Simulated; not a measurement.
# Se4HgIn2, r2SCAN: a self-consistent calculation at fixed positions

Program: an electronic-structure code (development build), plane waves with its own PAW datasets. The cell is strained, with displaced atoms. It was generated, and needn't be a real material.

## Input

Lengths are in Å, energies in eV and positions fractional. Keys for the starting density, mixing and convergence are left out.

```yaml
crystal:
  lattice:
    - [-0.065377, 5.999496, -0.076844]
    - [5.694866, -0.065377, 0.045614]
    - [2.768055, 3.045716, -5.916603]
  atoms:
    - { symbol: Se, position: [0.387439, 0.434691, 0.655932] }
    - { symbol: Se, position: [0.564338, 0.119994, 0.251334] }
    - { symbol: Se, position: [0.920618, 0.888752, 0.675716] }
    - { symbol: Se, position: [0.17551, 0.668895, 0.240502] }
    - { symbol: Hg, position: [0.06811, 0.088102, 0.955684] }
    - { symbol: In, position: [0.769457, 0.262352, 0.518194] }
    - { symbol: In, position: [0.480179, 0.508745, 0.02331] }
kpoints:
  mp_grid: { grid: [4, 4, 3], shift: [0.5, 0.5, 0.0] }
magnetization:
  spin_polarized: false
scf:
  occupations: { method: fermi_dirac }
  lower_state_search: "off"
hamiltonian:
  pseudopotentials: { kind: paw }
  xc: r2scan
basis:
  ecutwfc: 500
```

## Result

- Free energy: -46966.0380 eV per cell, -6709.4340 eV per atom (its zero depends on the PAW datasets)
- Energy extrapolated to zero smearing: -46966.0379 eV per cell
- Valence electrons: 110
- k-points at the start of the run: 24
- Spin: not polarised

Electrons near each atom are the smooth valence density's integral over a sphere (radii in Å: Se 1.40, Hg 1.40, In 1.40). The spheres may overlap, only waves up to 11 Å⁻¹ are summed, and the values aren't ionic charges.

| Atom | Electrons |
|---|---|
| Se 1 | 15.20 |
| Se 2 | 15.00 |
| Se 3 | 15.03 |
| Se 4 | 15.14 |
| Hg 5 | 18.61 |
| In 6 | 11.50 |
| In 7 | 11.56 |

Long-wave Fourier components of the smooth valence density, as the integral over the cell of the density times exp(-iG·r), in electrons:

| h k l | d, Å | Re | Im |
|---|---|---|---|
| 0 0 1 | 5.899 | 3.01 | 0.49 |
| 1 0 1 | 5.403 | -0.77 | -2.49 |
| 1 0 0 | 5.291 | 1.32 | -7.24 |
| 0 1 0 | 5.159 | 4.39 | -12.5 |
| 0 1 1 | 5.097 | 8.86 | 3.15 |
| 1 -1 0 | 4.175 | 15.1 | 1.35 |
| 1 1 1 | 4.084 | 9.41 | -12.1 |
| 1 -1 1 | 3.456 | 12.8 | 46.5 |
| 1 1 2 | 3.368 | 41.1 | -50.6 |
| 1 -1 -1 | 3.362 | 21.7 | -41.9 |
| 1 1 0 | 3.348 | 35.0 | 29.4 |
| 1 0 2 | 3.328 | 7.20 | 15.2 |
| 0 1 -1 | 3.259 | 2.81 | 0.87 |
| 1 0 -1 | 3.250 | 7.50 | -24.8 |

This state isn't known to be the ground state.
